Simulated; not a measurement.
# As6Se3, r2SCAN: a self-consistent calculation at fixed positions

Program: an electronic-structure code (development build), plane waves with its own PAW datasets. The cell is a crystal's, with a point defect. It was generated, and needn't be a real material.

## Input

Lengths are in Å, energies in eV and positions fractional. Keys for the starting density, mixing and convergence are left out.

```yaml
crystal:
  lattice:
    - [0.008515, 3.955266, -0.00681]
    - [5.406318, -1.966072, -0.017024]
    - [-0.000279, 1.996962, -11.275188]
  atoms:
    - { symbol: As, position: [0.920027, 0.695512, 0.821478] }
    - { symbol: As, position: [0.08284, 0.289192, 0.182021] }
    - { symbol: As, position: [0.854112, 0.212822, 0.598148] }
    - { symbol: As, position: [0.098003, 0.761959, 0.382074] }
    - { symbol: As, position: [0.426503, 0.739758, 0.965884] }
    - { symbol: As, position: [0.566746, 0.217571, 0.038232] }
    - { symbol: Se, position: [0.198257, 0.156742, 0.769787] }
    - { symbol: Se, position: [0.669498, 0.792674, 0.567668] }
    - { symbol: Se, position: [0.372987, 0.286984, 0.404841] }
kpoints:
  mp_grid: { grid: [5, 4, 2], shift: [0.0, 0.5, 0.0] }
magnetization:
  spin_polarized: false
scf:
  occupations: { method: fermi_dirac }
  lower_state_search: "off"
hamiltonian:
  pseudopotentials: { kind: paw }
  xc: r2scan
total_charge: -1
basis:
  ecutwfc: 500
```

## Result

- Free energy: -45611.6732 eV per cell, -5067.9637 eV per atom (its zero depends on the PAW datasets)
- Energy extrapolated to zero smearing: -45611.5914 eV per cell
- Valence electrons: 139
- k-points at the start of the run: 20
- Spin: not polarised

Electrons near each atom are the smooth valence density's integral over a sphere (radii in Å: As 1.40, Se 1.40). The spheres may overlap, only waves up to 11 Å⁻¹ are summed, and the values aren't ionic charges.

| Atom | Electrons |
|---|---|
| As 1 | 13.92 |
| As 2 | 13.83 |
| As 3 | 13.91 |
| As 4 | 13.67 |
| As 5 | 13.92 |
| As 6 | 13.91 |
| Se 7 | 14.93 |
| Se 8 | 15.08 |
| Se 9 | 14.85 |

Long-wave Fourier components of the smooth valence density, as its integral over the cell times exp(-iG·r), in electrons:

| h k l | d, Å | Re | Im |
|---|---|---|---|
| 0 0 1 | 11.272 | -6.96 | 11.1 |
| 0 0 2 | 5.636 | 13.1 | 6.49 |
| 0 1 0 | 5.410 | 6.44 | -11.6 |
| 0 1 1 | 4.884 | -17.7 | 8.57 |
| 0 1 -1 | 4.871 | 9.20 | -11.3 |
| 0 1 2 | 3.910 | -25.0 | 4.55 |
| 0 1 -2 | 3.897 | 26.9 | 19.3 |
| 0 0 3 | 3.757 | 0.32 | -9.77 |
| 1 0 1 | 3.673 | -26.0 | -2.57 |
| 1 0 0 | 3.668 | 4.73 | -7.82 |
| 1 -1 1 | 3.662 | -13.5 | 6.63 |
| 1 -1 0 | 3.659 | 11.9 | -0.81 |
| 1 0 2 | 3.340 | -8.67 | 17.2 |
| 1 -1 2 | 3.329 | 20.2 | 16.0 |

This state isn't known to be the ground state.
